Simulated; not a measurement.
# SrGa4Ge, r2SCAN: a self-consistent calculation at fixed positions

Program: an electronic-structure code (development build), plane waves with its own PAW datasets. The cell is a crystal's, with a point defect. It was generated, and needn't be a real material.

## Input

Lengths are in Å, energies in eV and positions fractional. Keys for the starting density, mixing and convergence are left out.

```yaml
crystal:
  lattice:
    - [-0.116325, 4.872824, -0.025672]
    - [4.6973, -0.116325, -0.208456]
    - [2.541953, 2.409218, -5.537586]
  atoms:
    - { symbol: Sr, position: [0.977689, 0.006594, 0.011142] }
    - { symbol: Ga, position: [0.749712, 0.227875, 0.510991] }
    - { symbol: Ga, position: [0.238723, 0.760553, 0.502517] }
    - { symbol: Ga, position: [0.378843, 0.377329, 0.239409] }
    - { symbol: Ga, position: [0.605623, 0.613019, 0.769394] }
    - { symbol: Ge, position: [0.418508, 0.023602, 0.149838] }
kpoints:
  mp_grid: { grid: [4, 4, 4], shift: [0.5, 0.0, 0.0] }
magnetization:
  spin_polarized: false
scf:
  occupations: { method: fermi_dirac }
  lower_state_search: "off"
hamiltonian:
  pseudopotentials: { kind: paw }
  xc: r2scan
basis:
  ecutwfc: 500
```

## Result

- Free energy: -23014.3229 eV per cell, -3835.7205 eV per atom (its zero depends on the PAW datasets)
- Energy extrapolated to zero smearing: -23014.2823 eV per cell
- Valence electrons: 76
- k-points at the start of the run: 32
- Spin: not polarised

Electrons near each atom are the smooth valence density's integral over a sphere (radii in Å: Sr 1.40, Ga 1.40, Ge 1.40). The spheres may overlap, only waves up to 11 Å⁻¹ are summed, and the values aren't ionic charges.

| Atom | Electrons |
|---|---|
| Sr 1 | 8.24 |
| Ga 2 | 11.87 |
| Ga 3 | 12.57 |
| Ga 4 | 12.60 |
| Ga 5 | 12.02 |
| Ge 6 | 14.26 |

Long-wave Fourier components of the smooth valence density, as its integral over the cell times exp(-iG·r), in electrons:

| h k l | d, Å | Re | Im |
|---|---|---|---|
| 0 0 1 | 5.404 | -5.91 | -9.58 |
| 1 0 1 | 4.463 | -20.9 | 5.01 |
| 0 1 1 | 4.443 | -5.60 | -11.1 |
| 1 0 0 | 4.415 | -19.2 | -5.55 |
| 0 1 0 | 4.158 | 4.17 | -2.31 |
| 1 -1 0 | 3.460 | -2.90 | -5.12 |
| 1 1 1 | 3.293 | -3.58 | 6.14 |
| 1 -1 -1 | 2.992 | 25.0 | -7.71 |
| 0 1 2 | 2.989 | 12.0 | -9.90 |
| 1 0 2 | 2.916 | 15.2 | 9.29 |
| 1 1 2 | 2.909 | 23.1 | 9.17 |
| 1 0 -1 | 2.876 | 13.3 | -7.78 |
| 1 -1 1 | 2.841 | 13.7 | 2.38 |
| 0 1 -1 | 2.736 | 18.9 | 7.18 |

This state isn't known to be the ground state.
